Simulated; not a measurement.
# Lu2Cd4, r2SCAN: a self-consistent calculation at fixed positions

Program: an electronic-structure code (development build), plane waves with its own PAW datasets. The cell is a known structure type with other elements put in, at an estimated volume. It was generated, and needn't be a real material.

## Input

Lengths are in Å, energies in eV and positions fractional. Keys for the starting density, mixing and convergence are left out.

```yaml
crystal:
  lattice:
    - [0.0, 4.203621, 4.203621]
    - [4.203621, 0.0, 4.203621]
    - [4.203621, 4.203621, 0.0]
  atoms:
    - { symbol: Lu, position: [0.0, 0.0, 0.0] }
    - { symbol: Lu, position: [0.25, 0.25, 0.25] }
    - { symbol: Cd, position: [0.625, 0.625, 0.625] }
    - { symbol: Cd, position: [0.125, 0.625, 0.625] }
    - { symbol: Cd, position: [0.625, 0.625, 0.125] }
    - { symbol: Cd, position: [0.625, 0.125, 0.625] }
kpoints:
  mp_grid: { grid: [4, 4, 4], shift: [0.0, 0.0, 0.0] }
magnetization:
  spin_polarized: false
scf:
  occupations: { method: gaussian, width: 0.146 }
  lower_state_search: "off"
hamiltonian:
  pseudopotentials: { kind: paw }
  xc: r2scan
basis:
  ecutwfc: 500
```

## Result

- Free energy: -62561.2967 eV per cell, -10426.8828 eV per atom (its zero depends on the PAW datasets)
- Energy extrapolated to zero smearing: -62561.2592 eV per cell
- Valence electrons: 130
- k-points at the start of the run: 8
- Spin: not polarised

Electrons near each atom are the smooth valence density's integral over a sphere (radii in Å: Lu 1.40, Cd 1.40). The spheres may overlap, only waves up to 11 Å⁻¹ are summed, and the values aren't ionic charges.

| Atom | Electrons |
|---|---|
| Lu 1 | 22.67 |
| Lu 2 | 22.67 |
| Cd 3 | 18.77 |
| Cd 4 | 18.77 |
| Cd 5 | 18.77 |
| Cd 6 | 18.77 |

Long-wave Fourier components of the smooth valence density, as the integral over the cell of the density times exp(-iG·r), in electrons:

| h k l | d, Å | Re | Im |
|---|---|---|---|
| 0 0 1 | 4.854 | -2.91 | 2.91 |
| 0 1 0 | 4.854 | -2.91 | 2.91 |
| 1 0 0 | 4.854 | -2.91 | 2.91 |
| 1 1 1 | 4.854 | -2.91 | -2.91 |
| 0 1 -1 | 2.972 | 33.9 | 0.00 |
| 1 0 -1 | 2.972 | 33.9 | 0.00 |
| 1 1 2 | 2.972 | 33.9 | 0.00 |
| 1 2 1 | 2.972 | 33.9 | 0.00 |
| 1 -1 0 | 2.972 | 33.9 | 0.00 |
| 2 1 1 | 2.972 | 33.9 | 0.00 |
| 0 1 2 | 2.535 | 32.1 | 32.1 |
| 0 2 1 | 2.535 | 32.1 | 32.1 |
| 1 0 2 | 2.535 | 32.1 | 32.1 |
| 1 1 -1 | 2.535 | 32.1 | -32.1 |

This state isn't known to be the ground state.
